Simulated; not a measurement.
# As2Mn2Fe2, r2SCAN: a self-consistent calculation at fixed positions

Program: an electronic-structure code (development build), plane waves with its own PAW datasets. The cell is a known structure type with other elements put in, then strained and with its atoms displaced. It was generated, and needn't be a real material.

## Input

Lengths are in Å, energies in eV and positions fractional. Keys for the starting density, mixing and convergence are left out.

```yaml
crystal:
  lattice:
    - [3.949619, -0.023451, -0.005742]
    - [-0.023451, 3.989078, 0.001567]
    - [-0.009662, 0.002637, 6.916605]
  atoms:
    - { symbol: As, position: [0.99532, 0.50061, 0.207957] }
    - { symbol: As, position: [0.505624, 0.997877, 0.786392] }
    - { symbol: Mn, position: [0.989615, 0.989098, 0.997144] }
    - { symbol: Mn, position: [0.511483, 0.513333, 0.984336] }
    - { symbol: Fe, position: [0.991413, 0.496163, 0.634068] }
    - { symbol: Fe, position: [0.490082, 0.00193, 0.365986] }
kpoints:
  mp_grid: { grid: [5, 5, 3], shift: [0.0, 0.5, 0.0] }
magnetization:
  spin_polarized: false
scf:
  occupations: { method: fermi_dirac }
  lower_state_search: "off"
hamiltonian:
  pseudopotentials: { kind: paw }
  xc: r2scan
basis:
  ecutwfc: 500
```

## Result

- Free energy: -26500.3649 eV per cell, -4416.7275 eV per atom (its zero depends on the PAW datasets)
- Energy extrapolated to zero smearing: -26500.0772 eV per cell
- Valence electrons: 92
- k-points at the start of the run: 38
- Spin: not polarised

Electrons near each atom are the smooth valence density's integral over a sphere (radii in Å: As 1.40, Mn 1.40, Fe 1.40). The spheres may overlap, only waves up to 11 Å⁻¹ are summed, and the values aren't ionic charges.

| Atom | Electrons |
|---|---|
| As 1 | 14.13 |
| As 2 | 14.22 |
| Mn 3 | 14.58 |
| Mn 4 | 14.58 |
| Fe 5 | 14.92 |
| Fe 6 | 14.90 |

Long-wave Fourier components of the smooth valence density, as the integral over the cell of the density times exp(-iG·r), in electrons:

| h k l | d, Å | Re | Im |
|---|---|---|---|
| 0 0 1 | 6.917 | 14.6 | 1.74 |
| 0 1 0 | 3.989 | 0.01 | 1.58 |
| 1 0 0 | 3.949 | 0.02 | 2.32 |
| 0 0 2 | 3.458 | 0.36 | 1.95 |
| 0 1 1 | 3.457 | -0.42 | 4.05 |
| 0 1 -1 | 3.454 | -0.22 | 0.10 |
| 1 0 -1 | 3.434 | 1.67 | 5.59 |
| 1 0 1 | 3.425 | -0.79 | -1.98 |
| 1 -1 0 | 2.823 | -21.2 | -0.92 |
| 1 1 0 | 2.790 | -21.3 | -1.66 |
| 1 -1 -1 | 2.616 | 29.4 | -0.17 |
| 0 1 2 | 2.614 | -0.44 | 29.2 |
| 0 1 -2 | 2.612 | 0.25 | -26.5 |
| 1 -1 1 | 2.611 | 27.2 | 1.83 |

This state isn't known to be the ground state. Spin polarisation was switched off, and a magnetic state may lie much lower.
